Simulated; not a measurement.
# K2B2La, revPBE: a self-consistent calculation at fixed positions

Program: an electronic-structure code (development build), plane waves with its own PAW datasets. The cell is a known structure type with other elements put in, at an estimated volume. It was generated, and needn't be a real material.

## Input

Lengths are in Å, energies in eV and positions fractional. Keys for the starting density, mixing and convergence are left out.

```yaml
crystal:
  lattice:
    - [0.0, 4.526986, 0.0]
    - [4.526986, 0.0, 0.0]
    - [2.263493, 2.263493, -5.60735]
  atoms:
    - { symbol: K, position: [0.75, 0.25, 0.5] }
    - { symbol: K, position: [0.25, 0.75, 0.5] }
    - { symbol: B, position: [0.378, 0.378, 0.244] }
    - { symbol: B, position: [0.622, 0.622, 0.756] }
    - { symbol: La, position: [0.0, 0.0, 0.0] }
kpoints:
  mp_grid: { grid: [4, 4, 3], shift: [0.5, 0.5, 0.5] }
magnetization:
  spin_polarized: false
scf:
  occupations: { method: fermi_dirac }
  lower_state_search: "off"
hamiltonian:
  pseudopotentials: { kind: paw }
  xc: revpbe
basis:
  ecutwfc: 420
```

## Result

- Free energy: -9643.7171 eV per cell, -1928.7434 eV per atom (its zero depends on the PAW datasets)
- Energy extrapolated to zero smearing: -9643.6009 eV per cell
- Valence electrons: 35
- k-points at the start of the run: 16
- Spin: not polarised

Electrons near each atom are the smooth valence density's integral over a sphere (radii in Å: K 1.40, B 1.15, La 1.40). The spheres may overlap, only waves up to 11 Å⁻¹ are summed, and the values aren't ionic charges.

| Atom | Electrons |
|---|---|
| K 1 | 8.09 |
| K 2 | 8.09 |
| B 3 | 2.26 |
| B 4 | 2.26 |
| La 5 | 8.12 |

Long-wave Fourier components of the smooth valence density, as its integral over the cell times exp(-iG·r), in electrons:

| h k l | d, Å | Re | Im |
|---|---|---|---|
| 0 0 1 | 5.607 | -6.60 | 0.00 |
| 0 1 0 | 4.198 | 3.10 | 0.00 |
| 0 1 1 | 4.198 | 3.10 | 0.00 |
| 1 0 0 | 4.198 | 3.10 | 0.00 |
| 1 0 1 | 4.198 | 3.10 | 0.00 |
| 1 1 1 | 3.201 | -3.40 | 0.00 |
| 1 -1 0 | 3.201 | -3.41 | 0.00 |
| 0 1 2 | 2.882 | 5.52 | 0.00 |
| 0 1 -1 | 2.882 | 5.52 | 0.00 |
| 1 0 2 | 2.882 | 5.52 | 0.00 |
| 1 0 -1 | 2.882 | 5.52 | 0.00 |
| 0 0 2 | 2.804 | 10.9 | 0.00 |
| 1 1 0 | 2.780 | 12.8 | 0.00 |
| 1 1 2 | 2.780 | 12.8 | 0.00 |

This state isn't known to be the ground state.
